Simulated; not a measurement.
# PdPtF6, PBE: a self-consistent calculation at fixed positions

Program: an electronic-structure code (development build), plane waves with its own PAW datasets. The cell is strained, with displaced atoms. It was generated, and needn't be a real material.

## Input

Lengths are in Å, energies in eV and positions fractional. Keys for the starting density, mixing and convergence are left out.

```yaml
crystal:
  lattice:
    - [5.268583, 0.046445, -0.13762]
    - [-2.594068, 4.524402, 0.024762]
    - [-0.157169, -3.079923, 4.801613]
  atoms:
    - { symbol: Pd, position: [0.995109, 0.993301, 0.961933] }
    - { symbol: Pt, position: [0.505244, 0.049052, 0.508283] }
    - { symbol: F, position: [0.292679, 0.19427, 0.773715] }
    - { symbol: F, position: [0.618874, 0.876505, 0.730953] }
    - { symbol: F, position: [0.906936, 0.470995, 0.786254] }
    - { symbol: F, position: [0.742545, 0.825857, 0.254444] }
    - { symbol: F, position: [0.416049, 0.141979, 0.306863] }
    - { symbol: F, position: [0.108607, 0.525036, 0.277805] }
kpoints:
  mp_grid: { grid: [4, 5, 4], shift: [0.0, 0.5, 0.0] }
magnetization:
  spin_polarized: false
scf:
  occupations: { method: fermi_dirac }
  lower_state_search: "off"
hamiltonian:
  pseudopotentials: { kind: paw }
  xc: pbe
basis:
  ecutwfc: 420
```

## Result

- Free energy: -24334.8410 eV per cell, -3041.8551 eV per atom (its zero depends on the PAW datasets)
- Energy extrapolated to zero smearing: -24334.7241 eV per cell
- Valence electrons: 78
- k-points at the start of the run: 42
- Spin: not polarised

Electrons near each atom are the smooth valence density's integral over a sphere (radii in Å: Pd 1.40, Pt 1.40, F 0.96). The spheres may overlap, only waves up to 11 Å⁻¹ are summed, and the values aren't ionic charges.

| Atom | Electrons |
|---|---|
| Pd 1 | 16.98 |
| Pt 2 | 18.24 |
| F 3 | 6.66 |
| F 4 | 6.71 |
| F 5 | 6.67 |
| F 6 | 6.56 |
| F 7 | 7.15 |
| F 8 | 6.62 |

Long-wave Fourier components of the smooth valence density, as the integral over the cell of the density times exp(-iG·r), in electrons:

| h k l | d, Å | Re | Im |
|---|---|---|---|
| 0 0 1 | 4.767 | -1.72 | 4.42 |
| 0 1 -1 | 4.357 | -5.74 | 0.18 |
| 1 -1 0 | 4.357 | -0.67 | -3.44 |
| 1 0 0 | 4.299 | -1.16 | 1.77 |
| 1 0 -1 | 3.964 | 30.6 | -0.99 |
| 0 1 0 | 3.804 | 26.2 | -4.07 |
| 1 -1 1 | 3.761 | 25.9 | 5.32 |
| 1 -1 -1 | 2.855 | 20.6 | 0.28 |
| 0 1 -2 | 2.837 | 14.2 | -4.98 |
| 1 0 1 | 2.747 | 20.3 | 2.42 |
| 1 1 -1 | 2.646 | 9.22 | -5.39 |
| 2 -1 0 | 2.631 | 3.26 | 4.80 |
| 1 -2 1 | 2.607 | 1.84 | 8.63 |
| 1 0 -2 | 2.490 | -2.35 | -6.84 |

This state isn't known to be the ground state.
